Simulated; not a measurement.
# Al2H5, PBE: a self-consistent calculation at fixed positions

Program: an electronic-structure code (development build), plane waves with its own PAW datasets. The cell is a crystal's, with a point defect. It was generated, and needn't be a real material.

## Input

Lengths are in Å, energies in eV and positions fractional. Keys for the starting density, mixing and convergence are left out.

```yaml
crystal:
  lattice:
    - [2.200731, 3.7782, -0.061978]
    - [-2.289868, 3.829663, 0.009689]
    - [-0.033769, -2.562695, 3.973451]
  atoms:
    - { symbol: Al, position: [0.004385, 0.003189, 0.999195] }
    - { symbol: Al, position: [0.502127, 0.5093, 0.505615] }
    - { symbol: H, position: [0.895158, 0.618004, 0.765768] }
    - { symbol: H, position: [0.24728, 0.878217, 0.744259] }
    - { symbol: H, position: [0.610982, 0.243621, 0.751506] }
    - { symbol: H, position: [0.764132, 0.115498, 0.263874] }
    - { symbol: H, position: [0.38971, 0.735344, 0.243551] }
kpoints:
  mp_grid: { grid: [5, 5, 5], shift: [0.0, 0.0, 0.0] }
magnetization:
  spin_polarized: false
scf:
  occupations: { method: fermi_dirac }
hamiltonian:
  pseudopotentials: { kind: paw }
  xc: pbe
basis:
  ecutwfc: 420
```

## Result

- Free energy: -1153.2765 eV per cell, -164.7538 eV per atom (its zero depends on the PAW datasets)
- Energy extrapolated to zero smearing: -1153.2551 eV per cell
- Valence electrons: 11
- k-points at the start of the run: 63
- Spin: not polarised

Electrons near each atom are the smooth valence density's integral over a sphere (radii in Å: Al 1.40, H 0.66). The spheres may overlap, only waves up to 11 Å⁻¹ are summed, and the values aren't ionic charges.

| Atom | Electrons |
|---|---|
| Al 1 | 2.32 |
| Al 2 | 2.30 |
| H 3 | 0.74 |
| H 4 | 0.73 |
| H 5 | 0.71 |
| H 6 | 0.70 |
| H 7 | 0.72 |

Long-wave Fourier components of the smooth valence density, as its integral over the cell times exp(-iG·r), in electrons:

| h k l | d, Å | Re | Im |
|---|---|---|---|
| 0 0 1 | 3.954 | 0.02 | 0.85 |
| 0 1 0 | 3.733 | 0.57 | 0.60 |
| 1 1 -1 | 3.636 | 0.04 | 0.86 |
| 1 0 0 | 3.605 | -0.54 | 0.48 |
| 1 0 -1 | 3.267 | 1.22 | -0.59 |
| 0 1 -1 | 3.231 | 1.12 | 0.56 |
| 1 1 0 | 3.181 | 2.51 | 0.04 |
| 0 1 1 | 2.386 | -0.05 | -0.33 |
| 1 1 -2 | 2.355 | -0.89 | 0.02 |
| 1 0 1 | 2.306 | 0.06 | 0.46 |
| 1 -1 0 | 2.244 | -1.57 | -0.51 |
| 1 2 -1 | 2.230 | -1.22 | -0.56 |
| 2 1 -1 | 2.186 | -1.34 | 0.49 |
| 1 0 -2 | 2.048 | 0.54 | -0.42 |

This state isn't known to be the ground state.
